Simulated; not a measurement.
# Mg2Na2F12, a composed functional: a self-consistent calculation at fixed positions

Program: an electronic-structure code (development build), plane waves with its own PAW datasets. The cell is a known structure type with other elements put in, at an estimated volume. It was generated, and needn't be a real material.

## Input

Lengths are in Å, energies in eV and positions fractional. Keys for the starting density, mixing and convergence are left out.

```yaml
crystal:
  lattice:
    - [3.668956, 5.424858, 0.0]
    - [3.668956, -5.424858, 0.0]
    - [0.0, 0.0, -5.26484]
  atoms:
    - { symbol: Mg, position: [0.25, 0.75, 0.5584] }
    - { symbol: Mg, position: [0.75, 0.25, 0.4416] }
    - { symbol: Na, position: [0.25, 0.25, 0.0] }
    - { symbol: Na, position: [0.75, 0.75, 0.0] }
    - { symbol: F, position: [0.43, 0.57, 0.847] }
    - { symbol: F, position: [0.07, 0.93, 0.847] }
    - { symbol: F, position: [0.57, 0.43, 0.153] }
    - { symbol: F, position: [0.93, 0.07, 0.153] }
    - { symbol: F, position: [0.677, 0.927, 0.753] }
    - { symbol: F, position: [0.823, 0.573, 0.753] }
    - { symbol: F, position: [0.927, 0.677, 0.247] }
    - { symbol: F, position: [0.573, 0.823, 0.247] }
    - { symbol: F, position: [0.323, 0.073, 0.247] }
    - { symbol: F, position: [0.177, 0.427, 0.247] }
    - { symbol: F, position: [0.073, 0.323, 0.753] }
    - { symbol: F, position: [0.427, 0.177, 0.753] }
kpoints:
  mp_grid: { grid: [3, 3, 4], shift: [0.0, 0.0, 0.0] }
magnetization:
  spin_polarized: false
scf:
  occupations: { method: fermi_dirac }
  lower_state_search: "off"
hamiltonian:
  pseudopotentials: { kind: paw }
  xc:
    exchange: { pbe: { weight: 1.0, kappa: 1.233, mu: 0.2771 } }
    correlation: lda
basis:
  ecutwfc: 420
```

## Result

- Free energy: -16793.8406 eV per cell, -1049.6150 eV per atom (its zero depends on the PAW datasets)
- Energy extrapolated to zero smearing: -16793.3428 eV per cell
- Valence electrons: 122
- k-points at the start of the run: 12
- Spin: not polarised

Electrons near each atom are the smooth valence density's integral over a sphere (radii in Å: Mg 1.40, Na 1.40, F 0.96). The spheres may overlap, only waves up to 11 Å⁻¹ are summed, and the values aren't ionic charges.

| Atom | Electrons |
|---|---|
| Mg 1 | 8.30 |
| Mg 2 | 8.30 |
| Na 3 | 9.78 |
| Na 4 | 9.78 |
| F 5 | 6.52 |
| F 6 | 6.52 |
| F 7 | 6.52 |
| F 8 | 6.52 |
| F 9 | 6.55 |
| F 10 | 6.55 |
| F 11 | 6.55 |
| F 12 | 6.55 |
| F 13 | 6.55 |
| F 14 | 6.55 |
| F 15 | 6.55 |
| F 16 | 6.55 |

Long-wave Fourier components of the smooth valence density, as its integral over the cell times exp(-iG·r), in electrons:

| h k l | d, Å | Re | Im |
|---|---|---|---|
| 1 -1 0 | 5.425 | 15.9 | 0.00 |
| 0 0 1 | 5.265 | 16.2 | 0.00 |
| 0 1 1 | 3.980 | -2.81 | 0.00 |
| 0 1 -1 | 3.980 | 2.81 | 0.00 |
| 1 0 1 | 3.980 | 2.81 | 0.00 |
| 1 0 -1 | 3.980 | -2.81 | 0.00 |
| 1 -1 1 | 3.778 | 37.1 | 0.00 |
| 1 -1 -1 | 3.778 | 37.1 | 0.00 |
| 1 1 0 | 3.669 | -13.8 | 0.00 |
| 0 2 0 | 3.039 | -13.5 | 0.00 |
| 2 0 0 | 3.039 | -13.5 | 0.00 |
| 1 1 1 | 3.010 | -14.6 | 0.00 |
| 1 1 -1 | 3.010 | -14.6 | 0.00 |
| 1 -2 1 | 2.762 | 2.21 | 0.00 |

This state isn't known to be the ground state.
